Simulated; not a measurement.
# B8Ca4Be8, r2SCAN: a self-consistent calculation at fixed positions

Program: an electronic-structure code (development build), plane waves with its own PAW datasets. The cell is a crystal's, with a point defect. It was generated, and needn't be a real material.

## Input

Lengths are in Å, energies in eV and positions fractional. Keys for the starting density, mixing and convergence are left out.

```yaml
crystal:
  lattice:
    - [7.279822, 0.000683, 0.003144]
    - [0.000341, 3.632892, 0.005126]
    - [3.64379, 0.012991, 8.924013]
  atoms:
    - { symbol: B, position: [0.407583, 0.202215, 0.376998] }
    - { symbol: B, position: [0.92406, 0.259424, 0.367304] }
    - { symbol: B, position: [0.052407, 0.708509, 0.640108] }
    - { symbol: B, position: [0.561092, 0.743784, 0.638249] }
    - { symbol: Ca, position: [0.2431, 0.210548, 0.752396] }
    - { symbol: Ca, position: [0.763717, 0.276726, 0.720091] }
    - { symbol: Ca, position: [0.248139, 0.739942, 0.237634] }
    - { symbol: Ca, position: [0.754941, 0.763735, 0.23602] }
    - { symbol: Be, position: [0.06489, 0.244752, 0.130185] }
    - { symbol: Be, position: [0.564013, 0.264953, 0.110715] }
    - { symbol: Be, position: [0.436373, 0.767392, 0.866772] }
    - { symbol: Be, position: [0.936131, 0.75133, 0.898975] }
    - { symbol: B, position: [0.378302, 0.231129, 0.991225] }
    - { symbol: B, position: [0.858281, 0.317312, 0.0105] }
    - { symbol: B, position: [0.147847, 0.744559, 0.978618] }
    - { symbol: Be, position: [0.616144, 0.734428, 0.020645] }
    - { symbol: Be, position: [0.147572, 0.303358, 0.482809] }
    - { symbol: Be, position: [0.644101, 0.256079, 0.477898] }
    - { symbol: B, position: [0.377555, 0.702387, 0.507001] }
    - { symbol: Be, position: [0.88099, 0.706884, 0.512005] }
kpoints:
  mp_grid: { grid: [3, 5, 2], shift: [0.5, 0.5, 0.5] }
magnetization:
  spin_polarized: false
scf:
  occupations: { method: fermi_dirac }
  lower_state_search: "off"
hamiltonian:
  pseudopotentials: { kind: paw }
  xc: r2scan
basis:
  ecutwfc: 500
```

## Result

- Free energy: -9279.3396 eV per cell, -463.9670 eV per atom (its zero depends on the PAW datasets)
- Energy extrapolated to zero smearing: -9279.2156 eV per cell
- Valence electrons: 80
- k-points at the start of the run: 15
- Spin: not polarised

Electrons near each atom are the smooth valence density's integral over a sphere (radii in Å: B 1.15, Ca 1.40, Be 1.31). The spheres may overlap, only waves up to 11 Å⁻¹ are summed, and the values aren't ionic charges.

| Atom | Electrons |
|---|---|
| B 1 | 2.63 |
| B 2 | 2.68 |
| B 3 | 2.60 |
| B 4 | 2.60 |
| Ca 5 | 8.65 |
| Ca 6 | 8.71 |
| Ca 7 | 8.67 |
| Ca 8 | 8.67 |
| Be 9 | 2.04 |
| Be 10 | 2.30 |
| Be 11 | 2.27 |
| Be 12 | 2.26 |
| B 13 | 2.55 |
| B 14 | 2.65 |
| B 15 | 2.58 |
| Be 16 | 2.09 |
| Be 17 | 2.22 |
| Be 18 | 2.01 |
| B 19 | 2.42 |
| Be 20 | 2.11 |

Long-wave Fourier components of the smooth valence density, as its integral over the cell times exp(-iG·r), in electrons:

| h k l | d, Å | Re | Im |
|---|---|---|---|
| 0 0 1 | 8.922 | -0.27 | 0.03 |
| 1 0 1 | 6.742 | 1.43 | -1.03 |
| 1 0 0 | 6.739 | 1.12 | -1.61 |
| 1 0 2 | 4.608 | 2.73 | -0.59 |
| 1 0 -1 | 4.604 | 0.11 | -1.72 |
| 0 0 2 | 4.461 | -16.7 | -4.52 |
| 2 0 1 | 3.640 | 0.38 | 0.22 |
| 0 1 0 | 3.633 | -1.20 | 0.26 |
| 2 0 2 | 3.371 | 16.8 | 4.58 |
| 2 0 0 | 3.369 | -19.4 | 3.34 |
| 0 1 1 | 3.368 | 17.5 | 0.66 |
| 0 1 -1 | 3.361 | -16.2 | 0.95 |
| 1 0 3 | 3.206 | 1.36 | 4.00 |
| 1 0 -2 | 3.204 | -4.88 | -0.55 |

This state isn't known to be the ground state.
